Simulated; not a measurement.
# Ge4Au4Ca4, PBE: a self-consistent calculation at fixed positions

Program: an electronic-structure code (development build), plane waves with its own PAW datasets. The cell is a known structure type with other elements put in, at an estimated volume. It was generated, and needn't be a real material.

## Input

Lengths are in Å, energies in eV and positions fractional. Keys for the starting density, mixing and convergence are left out.

```yaml
crystal:
  lattice:
    - [7.31917, 0.0, 0.0]
    - [0.0, 4.565184, 0.0]
    - [0.0, 0.0, 7.772472]
  atoms:
    - { symbol: Ge, position: [0.1807, 0.25, 0.0792] }
    - { symbol: Ge, position: [0.3193, 0.75, 0.5792] }
    - { symbol: Ge, position: [0.6807, 0.25, 0.4208] }
    - { symbol: Ge, position: [0.8193, 0.75, 0.9208] }
    - { symbol: Au, position: [0.2947, 0.25, 0.4063] }
    - { symbol: Au, position: [0.2053, 0.75, 0.9063] }
    - { symbol: Au, position: [0.7947, 0.25, 0.0937] }
    - { symbol: Au, position: [0.7053, 0.75, 0.5937] }
    - { symbol: Ca, position: [0.0062, 0.25, 0.6994] }
    - { symbol: Ca, position: [0.4938, 0.75, 0.1994] }
    - { symbol: Ca, position: [0.5062, 0.25, 0.8006] }
    - { symbol: Ca, position: [0.9938, 0.75, 0.3006] }
kpoints:
  mp_grid: { grid: [3, 4, 3], shift: [0.5, 0.5, 0.0] }
magnetization:
  spin_polarized: false
scf:
  occupations: { method: fermi_dirac }
  lower_state_search: "off"
hamiltonian:
  pseudopotentials: { kind: paw }
  xc: pbe
basis:
  ecutwfc: 420
```

## Result

- Free energy: -77053.1017 eV per cell, -6421.0918 eV per atom (its zero depends on the PAW datasets)
- Energy extrapolated to zero smearing: -77053.0167 eV per cell
- Valence electrons: 172
- k-points at the start of the run: 8
- Spin: not polarised

Electrons near each atom are the smooth valence density's integral over a sphere (radii in Å: Ge 1.40, Au 1.40, Ca 1.40). The spheres may overlap, only waves up to 11 Å⁻¹ are summed, and the values aren't ionic charges.

| Atom | Electrons |
|---|---|
| Ge 1 | 12.91 |
| Ge 2 | 12.91 |
| Ge 3 | 12.91 |
| Ge 4 | 12.91 |
| Au 5 | 17.93 |
| Au 6 | 17.93 |
| Au 7 | 17.93 |
| Au 8 | 17.93 |
| Ca 9 | 8.46 |
| Ca 10 | 8.46 |
| Ca 11 | 8.46 |
| Ca 12 | 8.46 |

Long-wave Fourier components of the smooth valence density, as its integral over the cell times exp(-iG·r), in electrons:

| h k l | d, Å | Re | Im |
|---|---|---|---|
| 1 0 1 | 5.329 | 23.1 | 0.00 |
| 1 0 -1 | 5.329 | 23.1 | 0.00 |
| 0 1 1 | 3.936 | -26.8 | 0.00 |
| 0 1 -1 | 3.936 | 26.8 | 0.00 |
| 0 0 2 | 3.886 | 23.7 | 0.00 |
| 2 0 0 | 3.660 | -47.9 | 0.00 |
| 1 1 1 | 3.467 | 9.00 | 0.00 |
| 1 1 -1 | 3.467 | 9.00 | 0.00 |
| 1 -1 1 | 3.467 | -9.00 | 0.00 |
| 1 -1 -1 | 3.467 | -9.00 | 0.00 |
| 1 0 2 | 3.432 | 14.1 | 0.00 |
| 1 0 -2 | 3.432 | -14.1 | 0.00 |
| 2 0 1 | 3.311 | 1.88 | 0.00 |
| 2 0 -1 | 3.311 | -1.88 | 0.00 |

This state isn't known to be the ground state.
